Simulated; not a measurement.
# F2S2Ho2, a composed functional: a self-consistent calculation at fixed positions

Program: an electronic-structure code (development build), plane waves with its own PAW datasets. The cell matches entry 1532171 of the Crystallography Open Database, at 0.994 times its volume per atom.

## Input

Lengths are in Å, energies in eV and positions fractional. Keys for the starting density, mixing and convergence are left out.

```yaml
crystal:
  lattice:
    - [3.756728, 0.0, 0.0]
    - [0.0, 3.756728, 0.0]
    - [0.0, 0.0, 6.804579]
  atoms:
    - { symbol: F, position: [0.75, 0.25, 0.0], spin: 0.0 }
    - { symbol: F, position: [0.25, 0.75, 0.0], spin: 0.0 }
    - { symbol: S, position: [0.25, 0.25, 0.6448], spin: 0.0 }
    - { symbol: S, position: [0.75, 0.75, 0.3552], spin: 0.0 }
    - { symbol: Ho, position: [0.25, 0.25, 0.22861], spin: 4.0 }
    - { symbol: Ho, position: [0.75, 0.75, 0.77139], spin: 4.0 }
kpoints:
  mp_grid: { grid: [5, 5, 3], shift: [0, 0, 0] }
magnetization:
  spin_polarized: true
scf:
  occupations: { method: fermi_dirac }
hamiltonian:
  pseudopotentials: { kind: paw }
  xc:
    exchange: hjs_pbesol
    correlation: pbesol
    exx: { coeff: 0.283, omega: 0.165 }
basis:
  ecutwfc: 420
```

## Result

- Free energy: -25885.3175 eV per cell, -4314.2196 eV per atom (its zero depends on the PAW datasets)
- Energy extrapolated to zero smearing: -25885.3175 eV per cell
- Valence electrons: 68
- k-points at the start of the run: 12
- Spin: collinear
- Total spin moment of the cell: about 8.0 μB

Electrons near each atom are the smooth valence density's integral over a sphere (radii in Å: F 0.96, S 1.32, Ho 1.40). The spheres may overlap, only waves up to 11 Å⁻¹ are summed, and the values aren't ionic charges. The spin moments are the program's own, from other spheres that don't overlap.

| Atom | Electrons | Spin moment, μB |
|---|---|---|
| F 1 | 6.77 | 0.00 |
| F 2 | 6.77 | 0.00 |
| S 3 | 5.49 | -0.02 |
| S 4 | 5.49 | -0.02 |
| Ho 5 | 18.64 | 3.98 |
| Ho 6 | 18.64 | 3.98 |

Long-wave Fourier components of the smooth valence density, as its integral over the cell times exp(-iG·r), in electrons:

| h k l | d, Å | Re | Im |
|---|---|---|---|
| 0 0 1 | 6.805 | 11.9 | 0.00 |
| 0 0 2 | 3.402 | -18.0 | 0.00 |
| 0 1 1 | 3.289 | -23.1 | 0.00 |
| 0 1 -1 | 3.289 | 23.1 | 0.00 |
| 1 0 1 | 3.289 | -23.1 | 0.00 |
| 1 0 -1 | 3.289 | 23.1 | 0.00 |
| 1 1 0 | 2.656 | -18.4 | 0.00 |
| 1 -1 0 | 2.656 | 18.4 | 0.00 |
| 0 1 2 | 2.522 | -9.79 | 0.00 |
| 0 1 -2 | 2.522 | 9.79 | 0.00 |
| 1 0 2 | 2.522 | -9.79 | 0.00 |
| 1 0 -2 | 2.522 | 9.79 | 0.00 |
| 1 1 1 | 2.474 | 8.82 | 0.00 |
| 1 1 -1 | 2.474 | 8.82 | 0.00 |

This state isn't known to be the ground state. An open f shell has many self-consistent states, and a run often ends in a higher one.
